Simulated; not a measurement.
# Br8Tl2PdNi2, r2SCAN +U: a self-consistent calculation at fixed positions

Program: an electronic-structure code (development build), plane waves with its own PAW datasets. The cell is a known structure type with other elements put in, at an estimated volume. It was generated, and needn't be a real material.

## Input

Lengths are in Å, energies in eV and positions fractional. Keys for the starting density, mixing and convergence are left out.

```yaml
crystal:
  lattice:
    - [5.735678, 3.397574, 0.0]
    - [5.735678, -3.397574, 0.0]
    - [3.25859, 0.0, -9.294667]
  atoms:
    - { symbol: Br, position: [0.9177, 0.9177, 0.695] }
    - { symbol: Br, position: [0.0823, 0.0823, 0.305] }
    - { symbol: Tl, position: [0.3982, 0.3982, 0.8356] }
    - { symbol: Tl, position: [0.6018, 0.6018, 0.1644] }
    - { symbol: Pd, position: [0.0, 0.0, 0.0] }
    - { symbol: Br, position: [0.3494, 0.3494, 0.494] }
    - { symbol: Br, position: [0.6506, 0.6506, 0.506] }
    - { symbol: Ni, position: [0.134, 0.134, 0.5993] }
    - { symbol: Ni, position: [0.866, 0.866, 0.4007] }
    - { symbol: Br, position: [0.8965, 0.3759, 0.8711] }
    - { symbol: Br, position: [0.6241, 0.1035, 0.1289] }
    - { symbol: Br, position: [0.1035, 0.6241, 0.1289] }
    - { symbol: Br, position: [0.3759, 0.8965, 0.8711] }
kpoints:
  mp_grid: { grid: [3, 3, 2], shift: [0.0, 0.0, 0.0] }
magnetization:
  spin_polarized: false
scf:
  occupations: { method: cold, width: 0.0404 }
  lower_state_search: "off"
hamiltonian:
  pseudopotentials: { kind: paw }
  xc: r2scan
  hubbard:
    projectors: all-electron-ortho-atomic
    sites: [{ species: Pd, l: d, u_eff: 1.61 }]
basis:
  ecutwfc: 500
```

## Result

- Free energy: -63940.3615 eV per cell, -4918.4893 eV per atom (its zero depends on the PAW datasets)
- Energy extrapolated to zero smearing: -63940.3629 eV per cell
- Valence electrons: 136
- k-points at the start of the run: 8
- Spin: not polarised

Electrons near each atom are the smooth valence density's integral over a sphere (radii in Å: Br 1.40, Tl 1.40, Pd 1.40, Ni 1.38). The spheres may overlap, only waves up to 11 Å⁻¹ are summed, and the values aren't ionic charges.

| Atom | Electrons |
|---|---|
| Br 1 | 6.05 |
| Br 2 | 6.05 |
| Tl 3 | 11.13 |
| Tl 4 | 11.13 |
| Pd 5 | 17.69 |
| Br 6 | 6.04 |
| Br 7 | 6.04 |
| Ni 8 | 17.10 |
| Ni 9 | 17.10 |
| Br 10 | 6.20 |
| Br 11 | 6.20 |
| Br 12 | 6.20 |
| Br 13 | 6.20 |

Eigenvalues of the Hubbard occupation matrices (for one spin):

- Pd 5 4d: 0.61 0.96 0.98 0.99 0.99

Long-wave Fourier components of the smooth valence density, as its integral over the cell times exp(-iG·r), in electrons:

| h k l | d, Å | Re | Im |
|---|---|---|---|
| 0 0 1 | 9.295 | 1.67 | 0.00 |
| 1 0 0 | 5.755 | 24.6 | 0.00 |
| 0 1 0 | 5.755 | 24.6 | 0.00 |
| 1 1 1 | 5.542 | 30.0 | 0.00 |
| 1 1 0 | 5.413 | 16.9 | 0.00 |
| 0 1 1 | 5.331 | 13.4 | 0.00 |
| 1 0 1 | 5.331 | 13.4 | 0.00 |
| 0 0 2 | 4.647 | 16.9 | 0.00 |
| 0 1 -1 | 4.548 | -26.1 | 0.00 |
| 1 0 -1 | 4.548 | -26.1 | 0.00 |
| 1 1 2 | 4.298 | -17.9 | 0.00 |
| 1 1 -1 | 4.122 | 10.5 | 0.00 |
| 1 0 2 | 3.973 | 8.21 | 0.00 |
| 0 1 2 | 3.973 | 8.21 | 0.00 |

This state isn't known to be the ground state.
